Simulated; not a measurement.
# RbO2Yb, r2SCAN: a self-consistent calculation at fixed positions

Program: an electronic-structure code (development build), plane waves with its own PAW datasets. The cell is strained, with displaced atoms. It was generated, and needn't be a real material.

## Input

Lengths are in Å, energies in eV and positions fractional. Keys for the starting density, mixing and convergence are left out.

```yaml
crystal:
  lattice:
    - [1.723293, 2.961769, 0.056796]
    - [-1.856325, 3.038575, 0.000198]
    - [0.15079, -1.938228, 6.281421]
  atoms:
    - { symbol: Rb, position: [0.034256, 0.988622, 0.002449] }
    - { symbol: O, position: [0.234575, 0.232843, 0.668876] }
    - { symbol: O, position: [0.808483, 0.758726, 0.342329] }
    - { symbol: Yb, position: [0.525835, 0.483038, 0.497262] }
kpoints:
  mp_grid: { grid: [6, 6, 3], shift: [0.5, 0.0, 0.0] }
magnetization:
  spin_polarized: false
scf:
  occupations: { method: fermi_dirac }
  lower_state_search: standard
hamiltonian:
  pseudopotentials: { kind: paw }
  xc: r2scan
basis:
  ecutwfc: 500
```

## Result

- Free energy: -18225.9926 eV per cell, -4556.4982 eV per atom (its zero depends on the PAW datasets)
- Energy extrapolated to zero smearing: -18225.8872 eV per cell
- Valence electrons: 45
- k-points at the start of the run: 54
- Spin: not polarised

Electrons near each atom are the smooth valence density's integral over a sphere (radii in Å: Rb 1.40, O 0.95, Yb 1.40). The spheres may overlap, only waves up to 11 Å⁻¹ are summed, and the values aren't ionic charges.

| Atom | Electrons |
|---|---|
| Rb 1 | 7.52 |
| O 2 | 5.68 |
| O 3 | 5.71 |
| Yb 4 | 22.16 |

Long-wave Fourier components of the smooth valence density, as the integral over the cell of the density times exp(-iG·r), in electrons:

| h k l | d, Å | Re | Im |
|---|---|---|---|
| 0 0 1 | 6.297 | -20.3 | -0.25 |
| 0 0 2 | 3.148 | 16.8 | 0.76 |
| 0 1 0 | 3.081 | -11.4 | -1.43 |
| 1 0 0 | 2.993 | -9.90 | 1.46 |
| 0 1 -1 | 2.990 | 12.1 | 1.31 |
| 1 1 -1 | 2.951 | -9.97 | 0.49 |
| 1 1 0 | 2.874 | 11.3 | -0.53 |
| 1 0 -1 | 2.839 | 11.0 | -2.75 |
| 0 1 1 | 2.588 | 24.8 | 1.96 |
| 1 0 1 | 2.585 | 23.8 | -3.92 |
| 1 1 -2 | 2.508 | 23.3 | -1.88 |
| 0 1 -2 | 2.434 | -4.72 | -0.09 |
| 1 1 1 | 2.372 | -5.53 | -0.73 |
| 1 0 -2 | 2.313 | -5.25 | 1.82 |

This state isn't known to be the ground state.
